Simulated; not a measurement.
# FeKS2O8, PBE: a self-consistent calculation at fixed positions

Program: an electronic-structure code (development build), plane waves with its own PAW datasets. The cell is a slab in vacuum. It was generated, and needn't be a real material.

## Input

Lengths are in Å, energies in eV and positions fractional. Keys for the starting density, mixing and convergence are left out.

```yaml
crystal:
  lattice:
    - [4.829953, 0.0, 0.0]
    - [0.686409, -7.62224, 0.0]
    - [0.0, 0.0, 13.738596]
  atoms:
    - { symbol: Fe, position: [0.354607, 0.989613, 0.275487] }
    - { symbol: K, position: [0.360726, 0.506143, 0.278756] }
    - { symbol: S, position: [0.47004, 0.805784, 0.084064] }
    - { symbol: S, position: [0.838436, 0.189589, 0.171656] }
    - { symbol: O, position: [0.273055, 0.950858, 0.035467] }
    - { symbol: O, position: [0.039171, 0.053132, 0.20759] }
    - { symbol: O, position: [0.404497, 0.625216, 0.065151] }
    - { symbol: O, position: [0.921326, 0.363825, 0.183644] }
    - { symbol: O, position: [0.733807, 0.812826, 0.04447] }
    - { symbol: O, position: [0.84439, 0.173761, 0.056771] }
    - { symbol: O, position: [0.551844, 0.185095, 0.210885] }
    - { symbol: O, position: [0.484086, 0.817828, 0.201467] }
kpoints:
  mp_grid: { grid: [4, 3, 1], shift: [0.5, 0.0, 0.0] }
magnetization:
  spin_polarized: false
scf:
  occupations: { method: fermi_dirac }
  lower_state_search: "off"
hamiltonian:
  pseudopotentials: { kind: paw }
  xc: pbe
basis:
  ecutwfc: 420
```

## Result

- Free energy: -12350.6264 eV per cell, -1029.2189 eV per atom (its zero depends on the PAW datasets)
- Energy extrapolated to zero smearing: -12350.4544 eV per cell
- Valence electrons: 85
- k-points at the start of the run: 6
- Spin: not polarised

Electrons near each atom are the smooth valence density's integral over a sphere (radii in Å: Fe 1.40, K 1.40, S 1.32, O 0.95). The spheres may overlap, only waves up to 11 Å⁻¹ are summed, and the values aren't ionic charges.

| Atom | Electrons |
|---|---|
| Fe 1 | 16.24 |
| K 2 | 7.81 |
| S 3 | 9.79 |
| S 4 | 10.03 |
| O 5 | 5.69 |
| O 6 | 6.03 |
| O 7 | 5.84 |
| O 8 | 5.96 |
| O 9 | 5.96 |
| O 10 | 5.65 |
| O 11 | 5.91 |
| O 12 | 5.85 |

Long-wave Fourier components of the smooth valence density, as its integral over the cell times exp(-iG·r), in electrons:

| h k l | d, Å | Re | Im |
|---|---|---|---|
| 0 0 1 | 13.739 | 33.8 | -61.5 |
| 0 1 0 | 7.622 | 23.2 | 1.00 |
| 0 0 2 | 6.869 | -21.5 | -27.6 |
| 0 1 1 | 6.665 | 3.85 | -11.3 |
| 0 1 -1 | 6.665 | 13.1 | 21.8 |
| 0 1 2 | 5.103 | -7.37 | 7.42 |
| 0 1 -2 | 5.103 | -6.05 | 17.2 |
| 1 0 0 | 4.811 | -17.7 | -9.49 |
| 0 0 3 | 4.580 | 1.25 | 10.0 |
| 1 0 1 | 4.540 | -12.3 | 19.8 |
| 1 0 -1 | 4.540 | 8.00 | -8.31 |
| 1 1 0 | 4.244 | 7.13 | -23.1 |
| 1 1 1 | 4.054 | -9.56 | -13.5 |
| 1 1 -1 | 4.054 | 23.6 | -6.70 |

This state isn't known to be the ground state.
